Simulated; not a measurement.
# Sr4Cu6O7FBr4, a composed functional: a self-consistent calculation at fixed positions

Program: an electronic-structure code (development build), plane waves with its own PAW datasets. The cell is a crystal's, with a point defect. It was generated, and needn't be a real material.

## Input

Lengths are in Å, energies in eV and positions fractional. Keys for the starting density, mixing and convergence are left out.

```yaml
crystal:
  lattice:
    - [-2.965701, 2.822333, 6.933687]
    - [5.719395, -0.008742, -0.083851]
    - [2.948217, 7.952814, -6.728788]
  atoms:
    - { symbol: Sr, position: [0.053369, 0.36259, 0.31565] }
    - { symbol: Sr, position: [0.56095, 0.380694, 0.815694] }
    - { symbol: Sr, position: [0.442623, 0.622331, 0.180879] }
    - { symbol: Sr, position: [0.954897, 0.633031, 0.693641] }
    - { symbol: Cu, position: [0.270001, 0.995644, 0.268759] }
    - { symbol: Cu, position: [0.739436, 0.977101, 0.760195] }
    - { symbol: Cu, position: [0.996602, 0.495582, 0.00399] }
    - { symbol: Cu, position: [0.509758, 0.493516, 0.500028] }
    - { symbol: Cu, position: [0.997584, 0.990056, 0.992648] }
    - { symbol: Cu, position: [0.481204, 0.968672, 0.497782] }
    - { symbol: O, position: [0.136208, 0.252489, 0.125426] }
    - { symbol: O, position: [0.612999, 0.255791, 0.618892] }
    - { symbol: F, position: [0.119347, 0.729996, 0.132013] }
    - { symbol: O, position: [0.621522, 0.747119, 0.626052] }
    - { symbol: O, position: [0.362704, 0.7475, 0.376534] }
    - { symbol: O, position: [0.891091, 0.757895, 0.888127] }
    - { symbol: O, position: [0.391323, 0.24787, 0.384429] }
    - { symbol: O, position: [0.886368, 0.262871, 0.883348] }
    - { symbol: Br, position: [0.122753, 0.242671, 0.626336] }
    - { symbol: Br, position: [0.626779, 0.252148, 0.131732] }
    - { symbol: Br, position: [0.380626, 0.774872, 0.870758] }
    - { symbol: Br, position: [0.864743, 0.735753, 0.374301] }
kpoints:
  mp_grid: { grid: [3, 4, 2], shift: [0.0, 0.5, 0.0] }
magnetization:
  spin_polarized: false
scf:
  occupations: { method: fermi_dirac, width: 0.0195 }
  lower_state_search: "off"
hamiltonian:
  pseudopotentials: { kind: paw }
  xc:
    exchange: { pbe: { weight: 1.0, kappa: 0.768, mu: 0.1752 } }
    correlation: pbesol
basis:
  ecutwfc: 420
```

## Result

- Free energy: -69599.1371 eV per cell, -3163.5971 eV per atom (its zero depends on the PAW datasets)
- Energy extrapolated to zero smearing: -69599.1320 eV per cell
- Valence electrons: 231
- k-points at the start of the run: 12
- Spin: not polarised

Electrons near each atom are the smooth valence density's integral over a sphere (radii in Å: Sr 1.40, Cu 1.40, O 0.95, F 0.96, Br 1.40). The spheres may overlap, only waves up to 11 Å⁻¹ are summed, and the values aren't ionic charges.

| Atom | Electrons |
|---|---|
| Sr 1 | 8.01 |
| Sr 2 | 8.04 |
| Sr 3 | 8.01 |
| Sr 4 | 7.99 |
| Cu 5 | 19.23 |
| Cu 6 | 18.74 |
| Cu 7 | 19.26 |
| Cu 8 | 19.27 |
| Cu 9 | 19.25 |
| Cu 10 | 19.25 |
| O 11 | 5.61 |
| O 12 | 5.62 |
| F 13 | 6.75 |
| O 14 | 5.65 |
| O 15 | 5.74 |
| O 16 | 5.74 |
| O 17 | 5.68 |
| O 18 | 5.64 |
| Br 19 | 6.09 |
| Br 20 | 6.09 |
| Br 21 | 6.10 |
| Br 22 | 6.09 |

Long-wave Fourier components of the smooth valence density, as its integral over the cell times exp(-iG·r), in electrons:

| h k l | d, Å | Re | Im |
|---|---|---|---|
| 0 0 1 | 9.896 | -0.04 | -0.83 |
| 1 0 0 | 7.088 | -2.49 | -1.69 |
| 1 0 -1 | 6.835 | 128 | 3.47 |
| 1 -1 -1 | 5.331 | 14.3 | -3.23 |
| 0 1 0 | 5.220 | 12.6 | 6.78 |
| 1 0 1 | 5.075 | 17.9 | 5.64 |
| 1 -1 0 | 5.010 | -2.60 | -3.12 |
| 0 1 1 | 4.954 | -3.41 | 1.38 |
| 0 0 2 | 4.948 | 15.9 | 6.66 |
| 1 0 -2 | 4.804 | 2.43 | -0.11 |
| 1 -1 -2 | 4.430 | -0.64 | -1.78 |
| 0 1 -1 | 4.341 | 0.89 | -2.46 |
| 1 -1 1 | 3.925 | -25.0 | 8.70 |
| 0 1 2 | 3.915 | -24.4 | 8.47 |

This state isn't known to be the ground state.
